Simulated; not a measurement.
# Ir2Cr6, r2SCAN: a self-consistent calculation at fixed positions

Program: an electronic-structure code (development build), plane waves with its own PAW datasets. The cell is disordered. It was generated, and needn't be a real material.

## Input

Lengths are in Å, energies in eV and positions fractional. Keys for the starting density, mixing and convergence are left out.

```yaml
crystal:
  lattice:
    - [3.697419, 0.690415, 0.103902]
    - [-0.802724, 5.731804, -0.889035]
    - [-0.312144, -0.403622, 5.027305]
  atoms:
    - { symbol: Ir, position: [0.083193, 0.293446, 0.499625] }
    - { symbol: Ir, position: [0.51272, 0.580029, 0.46191] }
    - { symbol: Cr, position: [0.350477, 0.830984, 0.901396] }
    - { symbol: Cr, position: [0.582562, 0.16715, 0.211402] }
    - { symbol: Cr, position: [0.864071, 0.582562, 0.877472] }
    - { symbol: Cr, position: [0.583851, 0.083153, 0.649497] }
    - { symbol: Cr, position: [0.07265, 0.212883, 0.946987] }
    - { symbol: Cr, position: [0.001115, 0.866032, 0.295237] }
kpoints:
  mp_grid: { grid: [5, 3, 4], shift: [0.5, 0.0, 0.0] }
magnetization:
  spin_polarized: false
scf:
  occupations: { method: gaussian, width: 0.0597 }
  lower_state_search: "off"
hamiltonian:
  pseudopotentials: { kind: paw }
  xc: r2scan
basis:
  ecutwfc: 500
```

## Result

- Free energy: -44185.9678 eV per cell, -5523.2460 eV per atom (its zero depends on the PAW datasets)
- Energy extrapolated to zero smearing: -44185.9600 eV per cell
- Valence electrons: 118
- k-points at the start of the run: 31
- Spin: not polarised

Electrons near each atom are the smooth valence density's integral over a sphere (radii in Å: Ir 1.40, Cr 1.40). The spheres may overlap, only waves up to 11 Å⁻¹ are summed, and the values aren't ionic charges.

| Atom | Electrons |
|---|---|
| Ir 1 | 16.72 |
| Ir 2 | 16.23 |
| Cr 3 | 13.96 |
| Cr 4 | 14.37 |
| Cr 5 | 13.89 |
| Cr 6 | 14.02 |
| Cr 7 | 14.09 |
| Cr 8 | 13.63 |

Long-wave Fourier components of the smooth valence density, as its integral over the cell times exp(-iG·r), in electrons:

| h k l | d, Å | Re | Im |
|---|---|---|---|
| 0 1 0 | 5.708 | 6.65 | -9.77 |
| 0 0 1 | 4.925 | -5.17 | 2.43 |
| 0 1 -1 | 4.214 | 9.26 | 11.5 |
| 1 0 0 | 3.757 | 0.87 | 0.33 |
| 0 1 1 | 3.380 | 5.14 | 1.25 |
| 1 1 0 | 3.184 | -4.37 | -9.32 |
| 1 -1 0 | 3.094 | -4.95 | 1.34 |
| 1 0 -1 | 3.046 | 7.53 | -1.03 |
| 1 0 1 | 2.931 | 10.7 | -3.91 |
| 1 1 -1 | 2.887 | -22.6 | 6.01 |
| 0 2 0 | 2.854 | -12.3 | -14.1 |
| 0 2 -1 | 2.744 | -16.0 | -5.57 |
| 1 -1 1 | 2.728 | -18.1 | -22.2 |
| 1 -1 -1 | 2.524 | -4.29 | 1.37 |

This state isn't known to be the ground state.
